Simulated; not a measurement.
# Re6Ni4La2, a composed functional: a self-consistent calculation at fixed positions

Program: an electronic-structure code (development build), plane waves with its own PAW datasets. The cell is a known structure type with other elements put in, then strained and with its atoms displaced. It was generated, and needn't be a real material.

## Input

Lengths are in Å, energies in eV and positions fractional. Keys for the starting density, mixing and convergence are left out.

```yaml
crystal:
  lattice:
    - [4.96523, 3.90289, 0.004152]
    - [4.938529, -3.868218, 0.034355]
    - [-0.019446, 0.019807, -5.051058]
  atoms:
    - { symbol: Re, position: [0.48612, 0.918537, 0.742988] }
    - { symbol: Re, position: [0.536026, 0.075012, 0.255191] }
    - { symbol: Re, position: [0.913441, 0.4658, 0.25461] }
    - { symbol: Re, position: [0.075209, 0.523051, 0.751555] }
    - { symbol: Ni, position: [0.208191, 0.2064, 0.00735] }
    - { symbol: Ni, position: [0.798859, 0.803464, 0.489829] }
    - { symbol: Ni, position: [0.815393, 0.787211, 0.991413] }
    - { symbol: Ni, position: [0.211419, 0.201314, 0.49102] }
    - { symbol: Re, position: [0.053119, 0.939791, 0.737747] }
    - { symbol: Re, position: [0.931597, 0.059302, 0.237007] }
    - { symbol: La, position: [0.649751, 0.347506, 0.752833] }
    - { symbol: La, position: [0.337265, 0.649418, 0.251975] }
kpoints:
  mp_grid: { grid: [3, 3, 4], shift: [0.0, 0.5, 0.5] }
magnetization:
  spin_polarized: false
scf:
  occupations: { method: fermi_dirac, width: 0.0786 }
  lower_state_search: "off"
hamiltonian:
  pseudopotentials: { kind: paw }
  xc:
    exchange: { pbe: { weight: 1.0, kappa: 0.539, mu: 0.2533 } }
    correlation: lyp
basis:
  ecutwfc: 420
```

## Result

- Free energy: -101250.9502 eV per cell, -8437.5792 eV per atom (its zero depends on the PAW datasets)
- Energy extrapolated to zero smearing: -101250.8208 eV per cell
- Valence electrons: 184
- k-points at the start of the run: 18
- Spin: not polarised

Electrons near each atom are the smooth valence density's integral over a sphere (radii in Å: Re 1.40, Ni 1.38, La 1.40). The spheres may overlap, only waves up to 11 Å⁻¹ are summed, and the values aren't ionic charges.

| Atom | Electrons |
|---|---|
| Re 1 | 13.88 |
| Re 2 | 14.02 |
| Re 3 | 13.95 |
| Re 4 | 13.95 |
| Ni 5 | 18.42 |
| Ni 6 | 18.72 |
| Ni 7 | 18.67 |
| Ni 8 | 18.46 |
| Re 9 | 14.05 |
| Re 10 | 14.20 |
| La 11 | 8.39 |
| La 12 | 8.34 |

Long-wave Fourier components of the smooth valence density, as its integral over the cell times exp(-iG·r), in electrons:

| h k l | d, Å | Re | Im |
|---|---|---|---|
| 1 0 0 | 6.134 | 31.7 | 2.22 |
| 0 1 0 | 6.093 | 30.4 | -0.46 |
| 0 0 1 | 5.051 | -1.05 | -1.80 |
| 1 1 0 | 4.952 | -52.2 | 4.29 |
| 0 1 -1 | 3.909 | 10.6 | 0.39 |
| 1 0 1 | 3.902 | 12.4 | -0.18 |
| 1 0 -1 | 3.897 | -7.63 | 0.31 |
| 1 -1 0 | 3.885 | 31.9 | -1.07 |
| 0 1 1 | 3.868 | -15.4 | -1.29 |
| 1 1 -1 | 3.550 | 1.53 | 0.47 |
| 1 1 1 | 3.522 | -0.12 | 0.47 |
| 1 -1 1 | 3.091 | 9.35 | -1.58 |
| 1 -1 -1 | 3.068 | -8.06 | -0.96 |
| 2 0 0 | 3.067 | -11.0 | 4.01 |

This state isn't known to be the ground state.
